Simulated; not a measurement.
# Tb2Si4Ag4, PBE: a self-consistent calculation at fixed positions

Program: an electronic-structure code (development build), plane waves with its own PAW datasets. The cell is strained, with displaced atoms. It was generated, and needn't be a real material.

## Input

Lengths are in Å, energies in eV and positions fractional. Keys for the starting density, mixing and convergence are left out.

```yaml
crystal:
  lattice:
    - [-2.043675, 2.003193, 5.285987]
    - [4.049334, 0.012377, -0.01941]
    - [0.024753, 8.12181, -0.032464]
  atoms:
    - { symbol: Tb, position: [0.964705, 0.961987, 0.007647] }
    - { symbol: Tb, position: [0.99531, 0.97953, 0.515723] }
    - { symbol: Si, position: [0.81326, 0.377161, 0.291092] }
    - { symbol: Si, position: [0.810164, 0.415977, 0.763459] }
    - { symbol: Si, position: [0.207368, 0.526048, 0.204622] }
    - { symbol: Si, position: [0.19065, 0.513202, 0.69762] }
    - { symbol: Ag, position: [0.502686, 0.251455, 0.637781] }
    - { symbol: Ag, position: [0.467479, 0.222658, 0.144932] }
    - { symbol: Ag, position: [0.476405, 0.719263, 0.892297] }
    - { symbol: Ag, position: [0.477536, 0.708824, 0.44661] }
kpoints:
  mp_grid: { grid: [4, 5, 3], shift: [0.0, 0.0, 0.0] }
magnetization:
  spin_polarized: false
scf:
  occupations: { method: fermi_dirac }
  lower_state_search: "off"
hamiltonian:
  pseudopotentials: { kind: paw }
  xc: pbe
basis:
  ecutwfc: 420
```

## Result

- Free energy: -52783.4635 eV per cell, -5278.3464 eV per atom (its zero depends on the PAW datasets)
- Energy extrapolated to zero smearing: -52782.6451 eV per cell
- Valence electrons: 130
- k-points at the start of the run: 31
- Spin: not polarised

Electrons near each atom are the smooth valence density's integral over a sphere (radii in Å: Tb 1.40, Si 1.40, Ag 1.40). The spheres may overlap, only waves up to 11 Å⁻¹ are summed, and the values aren't ionic charges.

| Atom | Electrons |
|---|---|
| Tb 1 | 16.89 |
| Tb 2 | 17.02 |
| Si 3 | 3.62 |
| Si 4 | 3.89 |
| Si 5 | 3.89 |
| Si 6 | 4.27 |
| Ag 7 | 18.53 |
| Ag 8 | 18.33 |
| Ag 9 | 18.28 |
| Ag 10 | 18.51 |

Long-wave Fourier components of the smooth valence density, as its integral over the cell times exp(-iG·r), in electrons:

| h k l | d, Å | Re | Im |
|---|---|---|---|
| 0 0 1 | 7.601 | -4.18 | 5.70 |
| 1 0 1 | 5.301 | 0.62 | -2.84 |
| 1 0 0 | 5.284 | -30.1 | -3.99 |
| 0 0 2 | 3.801 | 29.0 | -10.2 |
| 1 -1 0 | 3.793 | 25.1 | -0.17 |
| 1 0 2 | 3.780 | 13.7 | 2.63 |
| 0 1 0 | 3.769 | 15.9 | 2.62 |
| 1 0 -1 | 3.762 | 4.42 | 3.85 |
| 0 1 1 | 3.573 | -1.73 | -1.91 |
| 1 -1 1 | 3.566 | -4.37 | -0.46 |
| 1 -1 -1 | 3.245 | 3.59 | -0.81 |
| 0 1 -1 | 3.210 | 7.01 | 2.11 |
| 0 1 2 | 2.876 | -20.4 | 13.1 |
| 1 -1 2 | 2.859 | -16.8 | 13.1 |

This state isn't known to be the ground state.
